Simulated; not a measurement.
# Sn3Y, a composed functional: a self-consistent calculation at fixed positions

Program: an electronic-structure code (development build), plane waves with its own PAW datasets. The cell matches entry 4343790 of the Crystallography Open Database, at 0.989 times its volume per atom.

## Input

Lengths are in Å, energies in eV and positions fractional. Keys for the starting density, mixing and convergence are left out.

```yaml
crystal:
  lattice:
    - [4.648682, 0.0, 0.0]
    - [0.0, 4.648682, 0.0]
    - [0.0, 0.0, 4.648682]
  atoms:
    - { symbol: Sn, position: [0.0, 0.5, 0.5] }
    - { symbol: Sn, position: [0.5, 0.0, 0.5] }
    - { symbol: Sn, position: [0.5, 0.5, 0.0] }
    - { symbol: "Y", position: [0.0, 0.0, 0.0] }
kpoints:
  mp_grid: { grid: [2, 2, 2], shift: [0, 0, 0] }
magnetization:
  spin_polarized: false
scf:
  occupations: { method: fermi_dirac, width: 0.0772 }
hamiltonian:
  pseudopotentials: { kind: paw }
  xc:
    exchange: pbe
    correlation: pbe
    exx: { coeff: 0.441, omega: 0.241 }
basis:
  ecutwfc: 420
```

## Result

The hybrid ran on the mesh above. Its free energy and density were then corrected to a 4×4×4 mesh, by adding the change that a PBE run showed between the two meshes.

- Free energy: -21949.4990 eV per cell, -5487.3748 eV per atom (its zero depends on the PAW datasets)
- Valence electrons: 53
- k-points at the start of the run: 4
- Spin: not polarised

Electrons near each atom are the smooth valence density's integral over a sphere (radii in Å: Sn 1.40, Y 1.40). The spheres may overlap, only waves up to 11 Å⁻¹ are summed, and the values aren't ionic charges.

| Atom | Electrons |
|---|---|
| Sn 1 | 12.23 |
| Sn 2 | 12.23 |
| Sn 3 | 12.23 |
| Y 4 | 8.79 |

Long-wave Fourier components of the smooth valence density, as its integral over the cell times exp(-iG·r), in electrons:

| h k l | d, Å | Re | Im |
|---|---|---|---|
| 0 0 1 | 4.649 | -3.24 | 0.00 |
| 0 1 0 | 4.649 | -3.24 | 0.00 |
| 1 0 0 | 4.649 | -3.24 | 0.00 |
| 0 1 1 | 3.287 | -3.12 | 0.00 |
| 0 1 -1 | 3.287 | -3.12 | 0.00 |
| 1 0 1 | 3.287 | -3.12 | 0.00 |
| 1 0 -1 | 3.287 | -3.12 | 0.00 |
| 1 1 0 | 3.287 | -3.12 | 0.00 |
| 1 -1 0 | 3.287 | -3.12 | 0.00 |
| 1 1 1 | 2.684 | 26.5 | 0.00 |
| 1 1 -1 | 2.684 | 26.5 | 0.00 |
| 1 -1 1 | 2.684 | 26.5 | 0.00 |
| 1 -1 -1 | 2.684 | 26.5 | 0.00 |
| 0 0 2 | 2.324 | 22.4 | 0.00 |

This state isn't known to be the ground state.
